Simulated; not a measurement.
# As4Mn4Yb2, LDA +U: a self-consistent calculation at fixed positions

Program: an electronic-structure code (development build), plane waves with its own PAW datasets. The cell matches entry 1525186 of the Crystallography Open Database, at 0.980 times its volume per atom.

## Input

Lengths are in Å, energies in eV and positions fractional. Keys for the starting density, mixing and convergence are left out.

```yaml
crystal:
  lattice:
    - [2.09874235, 3.63512505, 0.0]
    - [-2.09874235, 3.63512505, 6.91700982]
    - [4.19748471, 0.0, 6.91700982]
  atoms:
    - { symbol: As, position: [0.37, 0.2967, 0.9633] }
    - { symbol: As, position: [0.87, 0.7967, 0.4633] }
    - { symbol: As, position: [0.13, 0.2033, 0.5367] }
    - { symbol: As, position: [0.63, 0.7033, 0.0367] }
    - { symbol: Mn, position: [0.19, 0.4767, 0.1433], spin: 4.5 }
    - { symbol: Mn, position: [0.69, 0.9767, 0.6433], spin: 4.5 }
    - { symbol: Mn, position: [0.31, 0.0233, 0.3567], spin: 4.5 }
    - { symbol: Mn, position: [0.81, 0.5233, 0.8567], spin: 4.5 }
    - { symbol: Yb, position: [0.0, 0.0, 0.0], spin: 1.0 }
    - { symbol: Yb, position: [0.5, 0.5, 0.5], spin: 1.0 }
kpoints:
  mp_grid: { grid: [5, 3, 3], shift: [0.0, 0.5, 0.5] }
magnetization:
  spin_polarized: true
scf:
  occupations: { method: fermi_dirac }
hamiltonian:
  pseudopotentials: { kind: paw }
  xc: lda
  hubbard:
    projectors: all-electron-ortho-atomic
    sites:
      - { species: Mn, l: d, u: 3.78, j: 0.63 }
      - { species: Yb, l: f, u: 5.8, j: 0.71 }
basis:
  ecutwfc: 420
```

## Result

- Free energy: -61579.0677 eV per cell, -6157.9068 eV per atom (its zero depends on the PAW datasets)
- Energy extrapolated to zero smearing: -61579.0552 eV per cell
- Valence electrons: 168
- k-points at the start of the run: 23 (the crystal's symmetry wasn't imposed)
- Spin: collinear
- Total spin moment of the cell: about 0.0 μB

Electrons near each atom are the smooth valence density's integral over a sphere (radii in Å: As 1.40, Mn 1.40, Yb 1.40). The spheres may overlap, only waves up to 11 Å⁻¹ are summed, and the values aren't ionic charges. The spin moments are the program's own, from other spheres that don't overlap.

| Atom | Electrons | Spin moment, μB |
|---|---|---|
| As 1 | 14.36 | -0.01 |
| As 2 | 14.36 | -0.01 |
| As 3 | 14.36 | 0.01 |
| As 4 | 14.36 | 0.01 |
| Mn 5 | 14.21 | 4.06 |
| Mn 6 | 14.21 | 4.06 |
| Mn 7 | 14.21 | -4.06 |
| Mn 8 | 14.21 | -4.06 |
| Yb 9 | 22.11 | 0.00 |
| Yb 10 | 22.11 | 0.00 |

Long-wave Fourier components of the smooth valence density, as its integral over the cell times exp(-iG·r), in electrons:

| h k l | d, Å | Re | Im |
|---|---|---|---|
| 0 1 1 | 6.917 | 0.30 | 0.00 |
| 0 1 -1 | 3.635 | -9.07 | 0.00 |
| 1 0 1 | 3.635 | -9.03 | 0.00 |
| 1 1 0 | 3.635 | -9.03 | 0.00 |
| 0 2 2 | 3.458 | -5.30 | 0.00 |
| 0 0 2 | 3.218 | 62.5 | 0.00 |
| 1 1 2 | 3.218 | 40.2 | 0.00 |
| 0 2 0 | 3.218 | 40.2 | 0.00 |
| 1 -1 0 | 3.218 | 62.5 | 0.00 |
| 1 0 -1 | 3.218 | 40.2 | 0.00 |
| 1 2 1 | 3.218 | 62.5 | 0.00 |
| 0 1 3 | 2.506 | 73.5 | 0.00 |
| 1 2 3 | 2.506 | 18.0 | 0.00 |
| 0 3 1 | 2.506 | 18.0 | 0.00 |

This state isn't known to be the ground state.
